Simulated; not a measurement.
# Ca2Ni2N2, B3LYP: a self-consistent calculation at fixed positions

Program: an electronic-structure code (development build), plane waves with its own PAW datasets. The cell is strained, with displaced atoms. It was generated, and needn't be a real material.

## Input

Lengths are in Å, energies in eV and positions fractional. Keys for the starting density, mixing and convergence are left out.

```yaml
crystal:
  lattice:
    - [3.510187, -0.005612, 0.028357]
    - [-0.005612, 3.534507, -0.035392]
    - [0.055509, -0.06928, 6.942192]
  atoms:
    - { symbol: Ca, position: [0.000463, 0.002044, 0.251524] }
    - { symbol: Ca, position: [0.995074, 0.969488, 0.752488] }
    - { symbol: Ni, position: [0.513573, 0.506007, 0.015693] }
    - { symbol: Ni, position: [0.511668, 0.498124, 0.515228] }
    - { symbol: "N", position: [0.997947, 0.477889, 0.998136] }
    - { symbol: "N", position: [0.481225, 0.994903, 0.50635] }
kpoints:
  mp_grid: { grid: [3, 3, 2], shift: [0, 0, 0] }
magnetization:
  spin_polarized: false
scf:
  occupations: { method: fermi_dirac }
hamiltonian:
  pseudopotentials: { kind: paw }
  xc: b3lyp
basis:
  ecutwfc: 420
```

## Result

The hybrid ran on the mesh above. Its free energy and density were then corrected to a 5×5×3 mesh, by adding the change that a BLYP run showed between the two meshes.

- Free energy: -16111.8463 eV per cell, -2685.3077 eV per atom (its zero depends on the PAW datasets)
- Valence electrons: 66
- k-points at the start of the run: 10
- Spin: not polarised

Electrons near each atom are the smooth valence density's integral over a sphere (radii in Å: Ca 1.40, Ni 1.38, N 1.02). The spheres may overlap, only waves up to 11 Å⁻¹ are summed, and the values aren't ionic charges.

| Atom | Electrons |
|---|---|
| Ca 1 | 8.57 |
| Ca 2 | 8.61 |
| Ni 3 | 18.60 |
| Ni 4 | 18.53 |
| N 5 | 5.08 |
| N 6 | 5.05 |

Long-wave Fourier components of the smooth valence density, as its integral over the cell times exp(-iG·r), in electrons:

| h k l | d, Å | Re | Im |
|---|---|---|---|
| 0 0 1 | 6.941 | 0.04 | 0.20 |
| 0 1 0 | 3.534 | -16.6 | 1.13 |
| 1 0 0 | 3.510 | -16.4 | 2.11 |
| 0 0 2 | 3.470 | 23.5 | -5.54 |
| 0 1 -1 | 3.175 | -6.09 | 0.07 |
| 1 0 1 | 3.152 | 7.05 | 0.61 |
| 0 1 1 | 3.124 | -8.16 | 0.13 |
| 1 0 -1 | 3.112 | 7.39 | 0.67 |
| 0 1 -2 | 2.501 | -33.7 | -5.56 |
| 1 -1 0 | 2.494 | 28.4 | -2.23 |
| 1 0 2 | 2.488 | -33.0 | 6.76 |
| 1 1 0 | 2.487 | 28.3 | -2.20 |
| 0 1 2 | 2.452 | -32.9 | 3.84 |
| 1 0 -2 | 2.448 | -33.4 | -3.77 |

This state isn't known to be the ground state.
